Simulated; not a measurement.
# Ge2Nd2Cs2S6, r2SCAN: a self-consistent calculation at fixed positions

Program: an electronic-structure code (development build), plane waves with its own PAW datasets. The cell is a known structure type with other elements put in, then strained and with its atoms displaced. It was generated, and needn't be a real material.

## Input

Lengths are in Å, energies in eV and positions fractional. Keys for the starting density, mixing and convergence are left out.

```yaml
crystal:
  lattice:
    - [4.117105, -0.021046, -0.026814]
    - [2.096981, -7.484522, -0.000626]
    - [0.069503, 0.018143, -10.689519]
  atoms:
    - { symbol: Ge, position: [0.466021, 0.080863, 0.750525] }
    - { symbol: Ge, position: [0.570833, 0.9299, 0.270879] }
    - { symbol: Nd, position: [0.040621, 0.013042, 0.006441] }
    - { symbol: Nd, position: [0.041726, 0.992425, 0.494565] }
    - { symbol: Cs, position: [0.726075, 0.509584, 0.741347] }
    - { symbol: Cs, position: [0.265511, 0.473931, 0.242582] }
    - { symbol: S, position: [0.401846, 0.215767, 0.930439] }
    - { symbol: S, position: [0.643823, 0.729808, 0.452813] }
    - { symbol: S, position: [0.623358, 0.733611, 0.068281] }
    - { symbol: S, position: [0.361475, 0.268492, 0.537427] }
    - { symbol: S, position: [0.085471, 0.850046, 0.756543] }
    - { symbol: S, position: [0.973341, 0.129191, 0.240507] }
kpoints:
  mp_grid: { grid: [5, 3, 2], shift: [0.0, 0.0, 0.0] }
magnetization:
  spin_polarized: false
scf:
  occupations: { method: fermi_dirac }
  lower_state_search: standard
hamiltonian:
  pseudopotentials: { kind: paw }
  xc: r2scan
basis:
  ecutwfc: 500
```

## Result

- Free energy: -40111.7406 eV per cell, -3342.6451 eV per atom (its zero depends on the PAW datasets)
- Energy extrapolated to zero smearing: -40111.3459 eV per cell
- Valence electrons: 110
- k-points at the start of the run: 16
- Spin: not polarised

Electrons near each atom are the smooth valence density's integral over a sphere (radii in Å: Ge 1.40, Nd 1.40, Cs 1.40, S 1.32). The spheres may overlap, only waves up to 11 Å⁻¹ are summed, and the values aren't ionic charges.

| Atom | Electrons |
|---|---|
| Ge 1 | 12.90 |
| Ge 2 | 12.78 |
| Nd 3 | 11.57 |
| Nd 4 | 11.46 |
| Cs 5 | 6.71 |
| Cs 6 | 6.71 |
| S 7 | 5.56 |
| S 8 | 5.33 |
| S 9 | 5.24 |
| S 10 | 5.27 |
| S 11 | 5.28 |
| S 12 | 5.43 |

Long-wave Fourier components of the smooth valence density, as its integral over the cell times exp(-iG·r), in electrons:

| h k l | d, Å | Re | Im |
|---|---|---|---|
| 0 0 1 | 10.689 | -1.93 | -1.16 |
| 0 1 0 | 7.474 | 38.4 | -1.34 |
| 0 1 -1 | 6.135 | -8.27 | -1.03 |
| 0 1 1 | 6.115 | 9.55 | -2.90 |
| 0 0 2 | 5.344 | -9.86 | 2.15 |
| 0 1 -2 | 4.354 | 2.90 | -3.89 |
| 0 1 2 | 4.340 | 2.94 | 4.96 |
| 1 1 0 | 3.979 | -8.80 | -2.64 |
| 1 0 0 | 3.958 | -8.79 | -2.90 |
| 1 1 1 | 3.744 | 0.02 | -0.25 |
| 0 2 0 | 3.737 | 22.0 | -3.07 |
| 1 0 1 | 3.728 | 5.11 | -2.87 |
| 1 1 -1 | 3.715 | 3.65 | -1.93 |
| 1 0 -1 | 3.696 | -2.93 | 1.56 |

This state isn't known to be the ground state.
